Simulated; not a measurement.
# Mg4O8, a composed functional: a self-consistent calculation at fixed positions

Program: an electronic-structure code (development build), plane waves with its own PAW datasets. The cell is a known structure type with other elements put in, at an estimated volume. It was generated, and needn't be a real material.

## Input

Lengths are in Å, energies in eV and positions fractional. Keys for the starting density, mixing and convergence are left out.

```yaml
crystal:
  lattice:
    - [4.104351, 0.0, 0.0]
    - [0.0, 4.104351, 0.0]
    - [0.0, 0.0, 6.497716]
  atoms:
    - { symbol: Mg, position: [0.0268, 0.0268, 0.0] }
    - { symbol: Mg, position: [0.4732, 0.5268, 0.25] }
    - { symbol: Mg, position: [0.9732, 0.9732, 0.5] }
    - { symbol: Mg, position: [0.5268, 0.4732, 0.75] }
    - { symbol: O, position: [0.1386, 0.2576, 0.1862] }
    - { symbol: O, position: [0.2424, 0.6386, 0.4362] }
    - { symbol: O, position: [0.8614, 0.7424, 0.6862] }
    - { symbol: O, position: [0.7576, 0.3614, 0.9362] }
    - { symbol: O, position: [0.6386, 0.2424, 0.5638] }
    - { symbol: O, position: [0.7424, 0.8614, 0.3138] }
    - { symbol: O, position: [0.3614, 0.7576, 0.0638] }
    - { symbol: O, position: [0.2576, 0.1386, 0.8138] }
kpoints:
  mp_grid: { grid: [5, 5, 3], shift: [0.0, 0.0, 0.0] }
magnetization:
  spin_polarized: false
scf:
  occupations: { method: gaussian, width: 0.0879 }
  lower_state_search: "off"
hamiltonian:
  pseudopotentials: { kind: paw }
  xc: { exchange: r2scan, correlation: pbesol }
total_charge: 2
basis:
  ecutwfc: 500
```

## Result

- Free energy: -12259.2686 eV per cell, -1021.6057 eV per atom (its zero depends on the PAW datasets)
- Energy extrapolated to zero smearing: -12259.2416 eV per cell
- Valence electrons: 86
- k-points at the start of the run: 12
- Spin: not polarised

Electrons near each atom are the smooth valence density's integral over a sphere (radii in Å: Mg 1.40, O 0.95). The spheres may overlap, only waves up to 11 Å⁻¹ are summed, and the values aren't ionic charges.

| Atom | Electrons |
|---|---|
| Mg 1 | 12.43 |
| Mg 2 | 12.43 |
| Mg 3 | 12.43 |
| Mg 4 | 12.43 |
| O 5 | 5.51 |
| O 6 | 5.51 |
| O 7 | 5.51 |
| O 8 | 5.51 |
| O 9 | 5.51 |
| O 10 | 5.51 |
| O 11 | 5.51 |
| O 12 | 5.51 |

Long-wave Fourier components of the smooth valence density, as its integral over the cell times exp(-iG·r), in electrons:

| h k l | d, Å | Re | Im |
|---|---|---|---|
| 0 1 1 | 3.470 | 7.14 | -7.14 |
| 0 1 -1 | 3.470 | -7.14 | -7.14 |
| 1 0 1 | 3.470 | -7.14 | -7.14 |
| 1 0 -1 | 3.470 | 7.14 | -7.14 |
| 1 1 0 | 2.902 | 26.4 | 0.00 |
| 1 -1 0 | 2.902 | 26.4 | 0.00 |
| 1 1 1 | 2.650 | 0.00 | -18.6 |
| 1 1 -1 | 2.650 | 0.00 | -18.6 |
| 1 -1 1 | 2.650 | 18.6 | 0.00 |
| 1 -1 -1 | 2.650 | -18.6 | 0.00 |
| 0 1 2 | 2.547 | 19.8 | 0.00 |
| 0 1 -2 | 2.547 | 19.8 | 0.00 |
| 1 0 2 | 2.547 | 19.8 | 0.00 |
| 1 0 -2 | 2.547 | 19.8 | 0.00 |

This state isn't known to be the ground state.
